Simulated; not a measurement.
# VCl2, LDA: a self-consistent calculation at fixed positions

Program: an electronic-structure code (development build), plane waves with its own PAW datasets. The cell is a known structure type with other elements put in, at an estimated volume. It was generated, and needn't be a real material.

## Input

Lengths are in Å, energies in eV and positions fractional. Keys for the starting density, mixing and convergence are left out.

```yaml
crystal:
  lattice:
    - [1.83647997, 3.18087318, 0.0]
    - [-1.83647997, 3.18087318, 0.0]
    - [0.0, -2.12058212, 5.92527551]
  atoms:
    - { symbol: V, position: [0.0, 0.0, 0.0] }
    - { symbol: Cl, position: [0.58793, 0.58794, 0.7638] }
    - { symbol: Cl, position: [0.41207, 0.41206, 0.2362] }
kpoints:
  mp_grid: { grid: [6, 6, 3], shift: [0.0, 0.0, 0.0] }
magnetization:
  spin_polarized: false
scf:
  occupations: { method: fermi_dirac, width: 0.1332 }
  lower_state_search: "off"
hamiltonian:
  pseudopotentials: { kind: paw }
  xc: lda
basis:
  ecutwfc: 420
```

## Result

- Free energy: -4950.6181 eV per cell, -1650.2060 eV per atom (its zero depends on the PAW datasets)
- Energy extrapolated to zero smearing: -4950.4647 eV per cell
- Valence electrons: 27
- k-points at the start of the run: 34
- Spin: not polarised

Electrons near each atom are the smooth valence density's integral over a sphere (radii in Å: V 1.40, Cl 1.28). The spheres may overlap, only waves up to 11 Å⁻¹ are summed, and the values aren't ionic charges.

| Atom | Electrons |
|---|---|
| V 1 | 11.88 |
| Cl 2 | 6.19 |
| Cl 3 | 6.19 |

Long-wave Fourier components of the smooth valence density, as the integral over the cell of the density times exp(-iG·r), in electrons:

| h k l | d, Å | Re | Im |
|---|---|---|---|
| 0 0 1 | 5.925 | 12.3 | 0.00 |
| 0 1 0 | 3.131 | 2.31 | 0.00 |
| 1 0 0 | 3.131 | 2.31 | 0.00 |
| 1 1 -1 | 3.131 | 2.31 | 0.00 |
| 1 0 -1 | 2.995 | 11.4 | 0.00 |
| 0 1 -1 | 2.995 | 11.4 | 0.00 |
| 1 1 0 | 2.995 | 11.4 | 0.00 |
| 0 0 2 | 2.963 | 1.55 | 0.00 |
| 0 1 1 | 2.587 | 4.15 | 0.00 |
| 1 0 1 | 2.587 | 4.15 | 0.00 |
| 1 1 -2 | 2.587 | 4.15 | 0.00 |
| 1 0 -2 | 2.370 | 11.0 | 0.00 |
| 0 1 -2 | 2.370 | 11.0 | 0.00 |
| 1 1 1 | 2.370 | 11.0 | 0.00 |

This state isn't known to be the ground state.
